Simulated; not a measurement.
# Te6Zr, r2SCAN: a self-consistent calculation at fixed positions

Program: an electronic-structure code (development build), plane waves with its own PAW datasets. The system is an isolated atom, molecule or cluster in a periodic box.

## Input

Lengths are in Å, energies in eV and positions fractional. Keys for the starting density, mixing and convergence are left out.

```yaml
crystal:
  lattice:
    - [13.593398, 0.0, 0.0]
    - [0.0, 13.593398, 0.0]
    - [0.0, 0.0, 13.593398]
  atoms:
    - { symbol: Te, position: [0.500014508, 0.332473008, 0.378063215] }
    - { symbol: Te, position: [0.500014508, 0.332473008, 0.621936785] }
    - { symbol: Zr, position: [0.5, 0.5, 0.5] }
    - { symbol: Te, position: [0.354939115, 0.583750932, 0.378063215] }
    - { symbol: Te, position: [0.354939115, 0.583750932, 0.621936785] }
    - { symbol: Te, position: [0.6450899, 0.583750932, 0.378063215] }
    - { symbol: Te, position: [0.6450899, 0.583750932, 0.621936785] }
kpoints:
  mp_grid: { grid: [1, 1, 1], shift: [0.0, 0.0, 0.0] }
magnetization:
  spin_polarized: false
scf:
  occupations: { method: fermi_dirac }
  lower_state_search: "off"
hamiltonian:
  pseudopotentials: { kind: paw }
  xc: r2scan
basis:
  ecutwfc: 500
```

## Result

- Free energy: -46161.8100 eV per cell, -6594.5443 eV per atom (its zero depends on the PAW datasets)
- Energy extrapolated to zero smearing: -46161.7386 eV per cell
- Valence electrons: 108
- k-points at the start of the run: 1
- Spin: not polarised

Electrons near each atom are the smooth valence density's integral over a sphere (radii in Å: Te 1.40, Zr 1.40). The spheres may overlap, only waves up to 11 Å⁻¹ are summed, and the values aren't ionic charges.

| Atom | Electrons |
|---|---|
| Te 1 | 13.95 |
| Te 2 | 13.95 |
| Zr 3 | 10.05 |
| Te 4 | 13.95 |
| Te 5 | 13.95 |
| Te 6 | 13.95 |
| Te 7 | 13.95 |

Long-wave Fourier components of the smooth valence density, as its integral over the cell times exp(-iG·r), in electrons:

| h k l | d, Å | Re | Im |
|---|---|---|---|
| 0 0 1 | 13.593 | -78.7 | 0.00 |
| 0 1 0 | 13.593 | -80.3 | 4.21 |
| 1 0 0 | 13.593 | -80.3 | 0.01 |
| 0 1 1 | 9.612 | 59.2 | -2.94 |
| 0 1 -1 | 9.612 | 59.2 | -2.94 |
| 1 0 1 | 9.612 | 59.2 | 0.00 |
| 1 0 -1 | 9.612 | 59.2 | 0.00 |
| 1 1 0 | 9.612 | 57.5 | 7.59 |
| 1 -1 0 | 9.612 | 57.5 | -7.60 |
| 1 1 1 | 7.848 | -43.2 | -5.32 |
| 1 1 -1 | 7.848 | -43.2 | -5.32 |
| 1 -1 1 | 7.848 | -43.2 | 5.32 |
| 1 -1 -1 | 7.848 | -43.2 | 5.32 |
| 0 0 2 | 6.797 | 13.7 | 0.00 |

This state isn't known to be the ground state.
